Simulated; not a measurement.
# Nb4Ni4Ge4, r2SCAN with spin-orbit coupling: a self-consistent calculation at fixed positions

Program: an electronic-structure code (development build), plane waves with its own PAW datasets. The cell is strained, with displaced atoms. It was generated, and needn't be a real material.

## Input

Lengths are in Å, energies in eV and positions fractional. Keys for the starting density, mixing and convergence are left out.

```yaml
crystal:
  lattice:
    - [6.305456, 0.027195, -0.018126]
    - [0.016239, 3.750082, -0.097999]
    - [-0.020729, -0.18768, 7.373309]
  atoms:
    - { symbol: Nb, position: [0.992384, 0.262217, 0.668584] }
    - { symbol: Nb, position: [0.49411, 0.77912, 0.166626] }
    - { symbol: Nb, position: [0.53945, 0.26442, 0.811101] }
    - { symbol: Nb, position: [0.96157, 0.738096, 0.320235] }
    - { symbol: Ni, position: [0.137074, 0.243376, 0.094859] }
    - { symbol: Ni, position: [0.348545, 0.743281, 0.555466] }
    - { symbol: Ni, position: [0.640979, 0.23986, 0.428466] }
    - { symbol: Ni, position: [0.82873, 0.744955, 0.929797] }
    - { symbol: Ge, position: [0.269123, 0.256291, 0.391722] }
    - { symbol: Ge, position: [0.22302, 0.752411, 0.895269] }
    - { symbol: Ge, position: [0.789363, 0.25735, 0.133564] }
    - { symbol: Ge, position: [0.735027, 0.749593, 0.594395] }
kpoints:
  mp_grid: { grid: [3, 5, 3], shift: [0.5, 0.5, 0.5] }
magnetization:
  noncollinear: true
  spin_orbit: true
scf:
  occupations: { method: methfessel_paxton, width: 0.0196 }
hamiltonian:
  pseudopotentials: { kind: paw_fr }
  xc: r2scan
basis:
  ecutwfc: 500
```

## Result

- Free energy: -58813.3646 eV per cell, -4901.1137 eV per atom (its zero depends on the PAW datasets)
- Energy extrapolated to zero smearing: -58813.3646 eV per cell
- Valence electrons: 180
- k-points at the start of the run: 23
- Spin: spinor wavefunctions, with every site's spin moment under 0.01 μB

Electrons near each atom are the smooth valence density's integral over a sphere (radii in Å: Nb 1.40, Ni 1.38, Ge 1.40). The spheres may overlap, only waves up to 11 Å⁻¹ are summed, and the values aren't ionic charges.

| Atom | Electrons |
|---|---|
| Nb 1 | 11.33 |
| Nb 2 | 11.29 |
| Nb 3 | 11.15 |
| Nb 4 | 11.45 |
| Ni 5 | 18.05 |
| Ni 6 | 17.95 |
| Ni 7 | 18.14 |
| Ni 8 | 17.96 |
| Ge 9 | 13.60 |
| Ge 10 | 13.32 |
| Ge 11 | 13.74 |
| Ge 12 | 13.78 |

Long-wave Fourier components of the smooth valence density, as the integral over the cell of the density times exp(-iG·r), in electrons:

| h k l | d, Å | Re | Im |
|---|---|---|---|
| 0 0 1 | 7.366 | -4.26 | -6.20 |
| 1 0 0 | 6.305 | 1.10 | 6.68 |
| 1 0 -1 | 4.803 | 23.6 | 3.52 |
| 1 0 1 | 4.777 | 19.3 | -1.40 |
| 0 1 0 | 3.746 | -0.85 | -0.04 |
| 0 0 2 | 3.683 | 24.0 | -2.10 |
| 0 1 -1 | 3.411 | 25.5 | 5.00 |
| 0 1 1 | 3.272 | -23.8 | 0.35 |
| 1 1 0 | 3.233 | -2.30 | -2.89 |
| 1 -1 0 | 3.209 | -1.48 | 2.37 |
| 1 0 -2 | 3.188 | -4.65 | 3.11 |
| 1 0 2 | 3.173 | -3.79 | -7.97 |
| 2 0 0 | 3.153 | -28.2 | 0.45 |
| 1 1 -1 | 3.013 | -5.74 | -9.45 |

This state isn't known to be the ground state.
